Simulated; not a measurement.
# Zr4Br4, a composed functional: a self-consistent calculation at fixed positions

Program: an electronic-structure code (development build), plane waves with its own PAW datasets. The cell is a slab in vacuum. It was generated, and needn't be a real material.

## Input

Lengths are in Å, energies in eV and positions fractional. Keys for the starting density, mixing and convergence are left out.

```yaml
crystal:
  lattice:
    - [3.587314, 0.0, 0.0]
    - [-1.907597, 9.476672, 0.0]
    - [0.0, 0.0, 22.43186795]
  atoms:
    - { symbol: Zr, position: [0.056096, 0.619689, 0.40861002] }
    - { symbol: Zr, position: [0.57747, 0.642305, 0.52707483] }
    - { symbol: Zr, position: [0.464902, 0.362912, 0.46905572] }
    - { symbol: Zr, position: [0.956464, 0.380139, 0.58990599] }
    - { symbol: Br, position: [0.32405, 0.175185, 0.3789252] }
    - { symbol: Br, position: [0.855453, 0.181804, 0.50343089] }
    - { symbol: Br, position: [0.175893, 0.831951, 0.48367402] }
    - { symbol: Br, position: [0.702731, 0.825851, 0.6210748] }
kpoints:
  mp_grid: { grid: [5, 2, 1], shift: [0.0, 0.0, 0.0] }
magnetization:
  spin_polarized: false
scf:
  occupations: { method: fermi_dirac }
  lower_state_search: "off"
hamiltonian:
  pseudopotentials: { kind: paw }
  xc: { exchange: r2scan, correlation: pbesol }
efield:
  axis: 3
  dipole_correction: true
basis:
  ecutwfc: 500
```

## Result

- Free energy: -28005.6216 eV per cell, -3500.7027 eV per atom (its zero depends on the PAW datasets)
- Energy extrapolated to zero smearing: -28005.4696 eV per cell
- Valence electrons: 76
- k-points at the start of the run: 6
- Spin: not polarised

Electrons near each atom are the smooth valence density's integral over a sphere (radii in Å: Zr 1.40, Br 1.40). The spheres may overlap, only waves up to 11 Å⁻¹ are summed, and the values aren't ionic charges.

| Atom | Electrons |
|---|---|
| Zr 1 | 9.90 |
| Zr 2 | 9.89 |
| Zr 3 | 9.98 |
| Zr 4 | 9.85 |
| Br 5 | 6.12 |
| Br 6 | 6.30 |
| Br 7 | 6.25 |
| Br 8 | 6.10 |

Long-wave Fourier components of the smooth valence density, as its integral over the cell times exp(-iG·r), in electrons:

| h k l | d, Å | Re | Im |
|---|---|---|---|
| 0 0 1 | 22.432 | -66.8 | -0.93 |
| 0 0 2 | 11.216 | 44.1 | 1.65 |
| 0 1 0 | 9.477 | -18.2 | -0.05 |
| 0 1 1 | 8.730 | 14.4 | 0.12 |
| 0 1 -1 | 8.730 | 19.6 | 0.01 |
| 0 0 3 | 7.477 | -18.9 | -2.06 |
| 0 1 2 | 7.239 | -10.5 | -0.14 |
| 0 1 -2 | 7.239 | -16.1 | -0.09 |
| 0 1 3 | 5.870 | 6.95 | 0.02 |
| 0 1 -3 | 5.870 | 7.98 | 0.28 |
| 0 0 4 | 5.608 | 1.28 | 2.16 |
| 0 1 4 | 4.826 | -2.40 | 0.22 |
| 0 1 -4 | 4.826 | 1.11 | -0.49 |
| 0 2 0 | 4.738 | -13.1 | 0.65 |

This state isn't known to be the ground state.
